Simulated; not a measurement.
# Fe2Ti2O6, a composed functional: a self-consistent calculation at fixed positions

Program: an electronic-structure code (development build), plane waves with its own PAW datasets. The cell is strained, with displaced atoms. It was generated, and needn't be a real material.

## Input

Lengths are in Å, energies in eV and positions fractional. Keys for the starting density, mixing and convergence are left out.

```yaml
crystal:
  lattice:
    - [2.587362, 4.403849, -0.004252]
    - [-2.566377, 4.391733, -0.039841]
    - [0.024866, -2.954651, 4.612684]
  atoms:
    - { symbol: Fe, position: [0.283859, 0.313211, 0.868777] }
    - { symbol: Fe, position: [0.77905, 0.793685, 0.360823] }
    - { symbol: Ti, position: [0.977645, 0.022963, 0.997279] }
    - { symbol: Ti, position: [0.483978, 0.481082, 0.474863] }
    - { symbol: O, position: [0.134964, 0.396225, 0.235205] }
    - { symbol: O, position: [0.717414, 0.114524, 0.201449] }
    - { symbol: O, position: [0.351957, 0.674607, 0.173388] }
    - { symbol: O, position: [0.20093, 0.856062, 0.682253] }
    - { symbol: O, position: [0.860227, 0.622725, 0.707917] }
    - { symbol: O, position: [0.611168, 0.225163, 0.695398] }
kpoints:
  mp_grid: { grid: [3, 3, 2], shift: [0, 0, 0] }
magnetization:
  spin_polarized: false
scf:
  occupations: { method: fermi_dirac }
hamiltonian:
  pseudopotentials: { kind: paw }
  xc: { exchange: pbe, correlation: pbe, exx: { coeff: 0.239 } }
basis:
  ecutwfc: 420
```

## Result

The hybrid ran on the mesh above. Its free energy and density were then corrected to a 4×4×4 mesh, by adding the change that a PBE run showed between the two meshes.

- Free energy: -17365.8203 eV per cell, -1736.5820 eV per atom (its zero depends on the PAW datasets)
- Valence electrons: 92
- k-points at the start of the run: 10
- Spin: not polarised

Electrons near each atom are the smooth valence density's integral over a sphere (radii in Å: Fe 1.40, Ti 1.40, O 0.95). The spheres may overlap, only waves up to 11 Å⁻¹ are summed, and the values aren't ionic charges.

| Atom | Electrons |
|---|---|
| Fe 1 | 15.89 |
| Fe 2 | 15.64 |
| Ti 3 | 11.40 |
| Ti 4 | 12.29 |
| O 5 | 5.85 |
| O 6 | 5.79 |
| O 7 | 5.80 |
| O 8 | 5.73 |
| O 9 | 5.73 |
| O 10 | 5.79 |

Long-wave Fourier components of the smooth valence density, as its integral over the cell times exp(-iG·r), in electrons:

| h k l | d, Å | Re | Im |
|---|---|---|---|
| 0 0 1 | 4.598 | -0.26 | -1.74 |
| 1 0 0 | 4.249 | -0.27 | -0.20 |
| 0 1 0 | 4.203 | -3.93 | -1.03 |
| 1 1 -1 | 4.202 | -0.17 | -0.03 |
| 0 1 -1 | 3.761 | -3.38 | -13.7 |
| 1 0 -1 | 3.731 | -2.05 | -14.1 |
| 1 1 0 | 3.691 | -0.61 | 21.0 |
| 1 0 1 | 2.736 | 20.2 | -14.1 |
| 1 1 -2 | 2.727 | 22.9 | 17.3 |
| 0 1 1 | 2.700 | 18.6 | -15.5 |
| 1 -1 0 | 2.577 | 22.5 | 4.61 |
| 2 1 -1 | 2.554 | 21.8 | 1.59 |
| 1 2 -1 | 2.543 | 21.5 | -3.82 |
| 0 1 -2 | 2.361 | 0.00 | 1.75 |

This state isn't known to be the ground state.
